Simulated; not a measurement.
# HfAs2, PBE with spin-orbit coupling: a self-consistent calculation at fixed positions

Program: an electronic-structure code (development build), plane waves with its own PAW datasets. The cell is a known structure type with other elements put in, at an estimated volume. It was generated, and needn't be a real material.

## Input

Lengths are in Å, energies in eV and positions fractional. Keys for the starting density, mixing and convergence are left out.

```yaml
crystal:
  lattice:
    - [3.65829, 0.0, 0.0]
    - [-1.829145, 3.168173, 0.0]
    - [0.0, -2.112112, 5.779553]
  atoms:
    - { symbol: Hf, position: [0.0, 0.0, 0.0] }
    - { symbol: As, position: [0.25, 0.5, 0.75] }
    - { symbol: As, position: [0.75, 0.5, 0.25] }
kpoints:
  mp_grid: { grid: [6, 6, 3], shift: [0.0, 0.0, 0.5] }
magnetization:
  noncollinear: true
  spin_orbit: true
scf:
  occupations: { method: fermi_dirac }
hamiltonian:
  pseudopotentials: { kind: paw_fr }
  xc: pbe
basis:
  ecutwfc: 420
```

## Result

- Free energy: -25452.8279 eV per cell, -8484.2760 eV per atom (its zero depends on the PAW datasets)
- Energy extrapolated to zero smearing: -25452.8012 eV per cell
- Valence electrons: 56
- k-points at the start of the run: 34
- Spin: spinor wavefunctions, with every site's spin moment under 0.01 μB

Electrons near each atom are the smooth valence density's integral over a sphere (radii in Å: Hf 1.40, As 1.40). The spheres may overlap, only waves up to 11 Å⁻¹ are summed, and the values aren't ionic charges.

| Atom | Electrons |
|---|---|
| Hf 1 | 24.36 |
| As 2 | 14.17 |
| As 3 | 14.17 |

Long-wave Fourier components of the smooth valence density, as its integral over the cell times exp(-iG·r), in electrons:

| h k l | d, Å | Re | Im |
|---|---|---|---|
| 0 0 1 | 5.780 | 22.9 | 0.00 |
| 0 1 -1 | 3.117 | 17.8 | 0.00 |
| 1 0 0 | 3.117 | 17.8 | 0.00 |
| 1 -1 0 | 3.117 | 17.8 | 0.00 |
| 0 1 0 | 2.976 | -2.68 | 0.00 |
| 1 0 -1 | 2.976 | -2.68 | 0.00 |
| 1 -1 1 | 2.976 | -2.68 | 0.00 |
| 0 0 2 | 2.890 | -2.67 | 0.00 |
| 0 1 -2 | 2.558 | 33.3 | 0.00 |
| 1 0 1 | 2.558 | 33.3 | 0.00 |
| 1 -1 -1 | 2.558 | 33.3 | 0.00 |
| 0 1 1 | 2.339 | 14.2 | 0.00 |
| 1 0 -2 | 2.339 | 14.2 | 0.00 |
| 1 -1 2 | 2.339 | 14.2 | 0.00 |

This state isn't known to be the ground state.
